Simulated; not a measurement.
# La2Si4Al2, r2SCAN: a self-consistent calculation at fixed positions

Program: an electronic-structure code (development build), plane waves with its own PAW datasets. The cell is a slab in vacuum. It was generated, and needn't be a real material.

## Input

Lengths are in Å, energies in eV and positions fractional. Keys for the starting density, mixing and convergence are left out.

```yaml
crystal:
  lattice:
    - [11.38256, 0.0, 0.0]
    - [0.01575, -4.151944, 0.0]
    - [0.0, 0.0, 14.855392]
  atoms:
    - { symbol: La, position: [0.216885, 0.452566, 0.182156] }
    - { symbol: La, position: [0.81131, 0.419483, 0.204225] }
    - { symbol: Si, position: [0.009824, 0.41202, 0.028386] }
    - { symbol: Si, position: [0.00455, 0.841968, 0.117659] }
    - { symbol: Si, position: [0.372523, 0.441296, 0.032964] }
    - { symbol: Si, position: [0.641629, 0.877959, 0.139378] }
    - { symbol: Al, position: [0.585636, 0.428295, 0.054071] }
    - { symbol: Al, position: [0.410585, 0.912595, 0.118548] }
kpoints:
  mp_grid: { grid: [2, 4, 1], shift: [0.5, 0.5, 0.0] }
magnetization:
  spin_polarized: false
scf:
  occupations: { method: gaussian, width: 0.2401 }
  lower_state_search: "off"
hamiltonian:
  pseudopotentials: { kind: paw }
  xc: r2scan
basis:
  ecutwfc: 500
```

## Result

- Free energy: -16162.4871 eV per cell, -2020.3109 eV per atom (its zero depends on the PAW datasets)
- Energy extrapolated to zero smearing: -16162.4192 eV per cell
- Valence electrons: 44
- k-points at the start of the run: 4
- Spin: not polarised

Electrons near each atom are the smooth valence density's integral over a sphere (radii in Å: La 1.40, Si 1.40, Al 1.40). The spheres may overlap, only waves up to 11 Å⁻¹ are summed, and the values aren't ionic charges.

| Atom | Electrons |
|---|---|
| La 1 | 8.21 |
| La 2 | 8.16 |
| Si 3 | 3.08 |
| Si 4 | 3.26 |
| Si 5 | 3.32 |
| Si 6 | 3.34 |
| Al 7 | 2.03 |
| Al 8 | 2.12 |

Long-wave Fourier components of the smooth valence density, as its integral over the cell times exp(-iG·r), in electrons:

| h k l | d, Å | Re | Im |
|---|---|---|---|
| 0 0 1 | 14.855 | 25.0 | -29.2 |
| 1 0 0 | 11.383 | 3.72 | -0.78 |
| 1 0 1 | 9.035 | 1.55 | -5.93 |
| 1 0 -1 | 9.035 | -0.43 | 1.59 |
| 0 0 2 | 7.428 | -5.70 | -24.8 |
| 1 0 2 | 6.220 | -4.64 | -4.56 |
| 1 0 -2 | 6.220 | -2.64 | -1.55 |
| 2 0 0 | 5.691 | -6.00 | 1.96 |
| 2 0 1 | 5.315 | 2.03 | 9.28 |
| 2 0 -1 | 5.315 | -0.19 | -8.02 |
| 0 0 3 | 4.952 | -12.7 | -1.99 |
| 1 0 3 | 4.541 | -5.02 | 2.08 |
| 1 0 -3 | 4.541 | -0.26 | -3.42 |
| 2 0 2 | 4.518 | 10.2 | 3.28 |

This state isn't known to be the ground state.
